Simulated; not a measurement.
# Ir4As12, PBEsol +U: a self-consistent calculation at fixed positions

Program: an electronic-structure code (development build), plane waves with its own PAW datasets. The cell matches entry 9016517 of the Crystallography Open Database, at 0.977 times its volume per atom.

## Input

Lengths are in Å, energies in eV and positions fractional. Keys for the starting density, mixing and convergence are left out.

```yaml
crystal:
  lattice:
    - [-4.200345, 4.200345, 4.200345]
    - [4.200345, -4.200345, 4.200345]
    - [4.200345, 4.200345, -4.200345]
  atoms:
    - { symbol: Ir, position: [0.5, 0.5, 0.5] }
    - { symbol: Ir, position: [0.0, 0.0, 0.5] }
    - { symbol: Ir, position: [0.5, 0.0, 0.0] }
    - { symbol: Ir, position: [0.0, 0.5, 0.0] }
    - { symbol: As, position: [0.4931, 0.1454, 0.3477] }
    - { symbol: As, position: [0.7977, 0.1454, 0.6523] }
    - { symbol: As, position: [0.5069, 0.8546, 0.6523] }
    - { symbol: As, position: [0.2023, 0.8546, 0.3477] }
    - { symbol: As, position: [0.3477, 0.4931, 0.1454] }
    - { symbol: As, position: [0.6523, 0.7977, 0.1454] }
    - { symbol: As, position: [0.6523, 0.5069, 0.8546] }
    - { symbol: As, position: [0.3477, 0.2023, 0.8546] }
    - { symbol: As, position: [0.1454, 0.3477, 0.4931] }
    - { symbol: As, position: [0.1454, 0.6523, 0.7977] }
    - { symbol: As, position: [0.8546, 0.6523, 0.5069] }
    - { symbol: As, position: [0.8546, 0.3477, 0.2023] }
kpoints:
  mp_grid: { grid: [3, 3, 3], shift: [0.0, 0.0, 0.0] }
magnetization:
  spin_polarized: false
scf:
  occupations: { method: fermi_dirac }
  lower_state_search: "off"
hamiltonian:
  pseudopotentials: { kind: paw }
  xc: pbesol
  hubbard:
    projectors: all-electron-ortho-atomic
    sites: [{ species: Ir, l: d, u_eff: 3.94 }]
basis:
  ecutwfc: 420
```

## Result

- Free energy: -104948.1150 eV per cell, -6559.2572 eV per atom (its zero depends on the PAW datasets)
- Energy extrapolated to zero smearing: -104948.0996 eV per cell
- Valence electrons: 248
- k-points at the start of the run: 4
- Spin: not polarised

Electrons near each atom are the smooth valence density's integral over a sphere (radii in Å: Ir 1.40, As 1.40). The spheres may overlap, only waves up to 11 Å⁻¹ are summed, and the values aren't ionic charges.

| Atom | Electrons |
|---|---|
| Ir 1 | 16.50 |
| Ir 2 | 16.50 |
| Ir 3 | 16.50 |
| Ir 4 | 16.50 |
| As 5 | 14.35 |
| As 6 | 14.35 |
| As 7 | 14.35 |
| As 8 | 14.35 |
| As 9 | 14.35 |
| As 10 | 14.35 |
| As 11 | 14.35 |
| As 12 | 14.35 |
| As 13 | 14.35 |
| As 14 | 14.35 |
| As 15 | 14.35 |
| As 16 | 14.35 |

Eigenvalues of the Hubbard occupation matrices (for one spin):

- Ir 1 5d: 0.66 0.66 0.91 0.92 0.92
- Ir 2 5d: 0.66 0.66 0.91 0.92 0.92
- Ir 3 5d: 0.66 0.66 0.91 0.92 0.92
- Ir 4 5d: 0.66 0.66 0.91 0.92 0.92

Long-wave Fourier components of the smooth valence density, as its integral over the cell times exp(-iG·r), in electrons:

| h k l | d, Å | Re | Im |
|---|---|---|---|
| 0 0 1 | 5.940 | -16.8 | 0.00 |
| 0 1 0 | 5.940 | -16.8 | 0.00 |
| 0 1 -1 | 5.940 | -16.8 | 0.00 |
| 1 0 0 | 5.940 | -16.8 | 0.00 |
| 1 0 -1 | 5.940 | -16.8 | 0.00 |
| 1 -1 0 | 5.940 | -16.8 | 0.00 |
| 1 1 -1 | 4.200 | -31.9 | 0.00 |
| 1 -1 1 | 4.200 | -31.9 | 0.00 |
| 1 -1 -1 | 4.200 | -31.9 | 0.00 |
| 0 1 1 | 3.430 | -17.9 | 0.00 |
| 0 1 -2 | 3.430 | -17.9 | 0.00 |
| 1 0 1 | 3.430 | -17.9 | 0.00 |
| 1 0 -2 | 3.430 | -17.9 | 0.00 |
| 1 -2 0 | 3.430 | -17.9 | 0.00 |

This state isn't known to be the ground state.
